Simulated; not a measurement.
# Ga4Na, PBE: a self-consistent calculation at fixed positions

Program: an electronic-structure code (development build), plane waves with its own PAW datasets. The cell is strained, with displaced atoms. It was generated, and needn't be a real material.

## Input

Lengths are in Å, energies in eV and positions fractional. Keys for the starting density, mixing and convergence are left out.

```yaml
crystal:
  lattice:
    - [-0.000281, 4.217987, 0.003132]
    - [4.228422, -0.000281, -0.002829]
    - [2.11784, 2.10468, -5.629021]
  atoms:
    - { symbol: Ga, position: [0.822169, 0.242099, 0.507834] }
    - { symbol: Ga, position: [0.289439, 0.712183, 0.472489] }
    - { symbol: Na, position: [0.014005, 0.014927, 0.006674] }
    - { symbol: Ga, position: [0.414169, 0.403572, 0.208423] }
    - { symbol: Ga, position: [0.601658, 0.552845, 0.796997] }
kpoints:
  mp_grid: { grid: [5, 5, 3], shift: [0.0, 0.0, 0.5] }
magnetization:
  spin_polarized: false
scf:
  occupations: { method: fermi_dirac, width: 0.0126 }
  lower_state_search: "off"
hamiltonian:
  pseudopotentials: { kind: paw }
  xc: pbe
basis:
  ecutwfc: 420
```

## Result

- Free energy: -16618.6719 eV per cell, -3323.7344 eV per atom (its zero depends on the PAW datasets)
- Energy extrapolated to zero smearing: -16618.6716 eV per cell
- Valence electrons: 61
- k-points at the start of the run: 38
- Spin: not polarised

Electrons near each atom are the smooth valence density's integral over a sphere (radii in Å: Ga 1.40, Na 1.40). The spheres may overlap, only waves up to 11 Å⁻¹ are summed, and the values aren't ionic charges.

| Atom | Electrons |
|---|---|
| Ga 1 | 12.02 |
| Ga 2 | 12.04 |
| Na 3 | 8.25 |
| Ga 4 | 12.22 |
| Ga 5 | 12.11 |

Long-wave Fourier components of the smooth valence density, as its integral over the cell times exp(-iG·r), in electrons:

| h k l | d, Å | Re | Im |
|---|---|---|---|
| 0 0 1 | 5.629 | -8.50 | -1.86 |
| 0 1 1 | 3.960 | -2.63 | -1.83 |
| 0 1 0 | 3.957 | -12.9 | -3.49 |
| 1 0 0 | 3.952 | -7.94 | -0.52 |
| 1 0 1 | 3.948 | -12.7 | 1.37 |
| 1 -1 0 | 2.986 | 8.31 | 5.32 |
| 1 1 1 | 2.986 | 6.92 | 2.27 |
| 0 0 2 | 2.815 | 8.46 | 2.05 |
| 0 1 2 | 2.809 | 10.1 | -1.64 |
| 1 0 -1 | 2.806 | 11.9 | -0.52 |
| 0 1 -1 | 2.805 | 9.42 | 0.13 |
| 1 0 2 | 2.802 | 19.0 | -2.93 |
| 1 -1 -1 | 2.640 | 23.1 | -8.96 |
| 1 1 0 | 2.638 | 30.5 | -3.79 |

This state isn't known to be the ground state.
